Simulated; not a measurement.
# SnZn, HSE06: a self-consistent calculation at fixed positions

Program: an electronic-structure code (development build), plane waves with its own PAW datasets. The cell is a known structure type with other elements put in, at an estimated volume. It was generated, and needn't be a real material.

## Input

Lengths are in Å, energies in eV and positions fractional. Keys for the starting density, mixing and convergence are left out.

```yaml
crystal:
  lattice:
    - [3.365948, 0.0, 0.0]
    - [0.0, 3.365948, 0.0]
    - [0.0, 0.0, 3.365948]
  atoms:
    - { symbol: Sn, position: [0.0, 0.0, 0.0] }
    - { symbol: Zn, position: [0.5, 0.5, 0.5] }
kpoints:
  mp_grid: { grid: [3, 3, 3], shift: [0, 0, 0] }
magnetization:
  spin_polarized: false
scf:
  occupations: { method: fermi_dirac }
hamiltonian:
  pseudopotentials: { kind: paw }
  xc: hse06
basis:
  ecutwfc: 420
```

## Result

The hybrid ran on the mesh above. Its free energy and density were then corrected to a 5×5×5 mesh, by adding the change that a PBE run showed between the two meshes.

- Free energy: -9346.8080 eV per cell, -4673.4040 eV per atom (its zero depends on the PAW datasets)
- Valence electrons: 26
- k-points at the start of the run: 4
- Spin: not polarised

Electrons near each atom are the smooth valence density's integral over a sphere (radii in Å: Sn 1.40, Zn 1.40). The spheres may overlap, only waves up to 11 Å⁻¹ are summed, and the values aren't ionic charges.

| Atom | Electrons |
|---|---|
| Sn 1 | 12.26 |
| Zn 2 | 11.23 |

Long-wave Fourier components of the smooth valence density, as its integral over the cell times exp(-iG·r), in electrons:

| h k l | d, Å | Re | Im |
|---|---|---|---|
| 0 0 1 | 3.366 | -0.04 | 0.00 |
| 0 1 0 | 3.366 | -0.04 | 0.00 |
| 1 0 0 | 3.366 | -0.04 | 0.00 |
| 0 1 1 | 2.380 | 13.8 | 0.00 |
| 0 1 -1 | 2.380 | 13.8 | 0.00 |
| 1 0 1 | 2.380 | 13.8 | 0.00 |
| 1 0 -1 | 2.380 | 13.8 | 0.00 |
| 1 1 0 | 2.380 | 13.8 | 0.00 |
| 1 -1 0 | 2.380 | 13.8 | 0.00 |
| 1 1 1 | 1.943 | -1.23 | 0.00 |
| 1 1 -1 | 1.943 | -1.23 | 0.00 |
| 1 -1 1 | 1.943 | -1.23 | 0.00 |
| 1 -1 -1 | 1.943 | -1.23 | 0.00 |
| 0 0 2 | 1.683 | 9.55 | 0.00 |

This state isn't known to be the ground state.
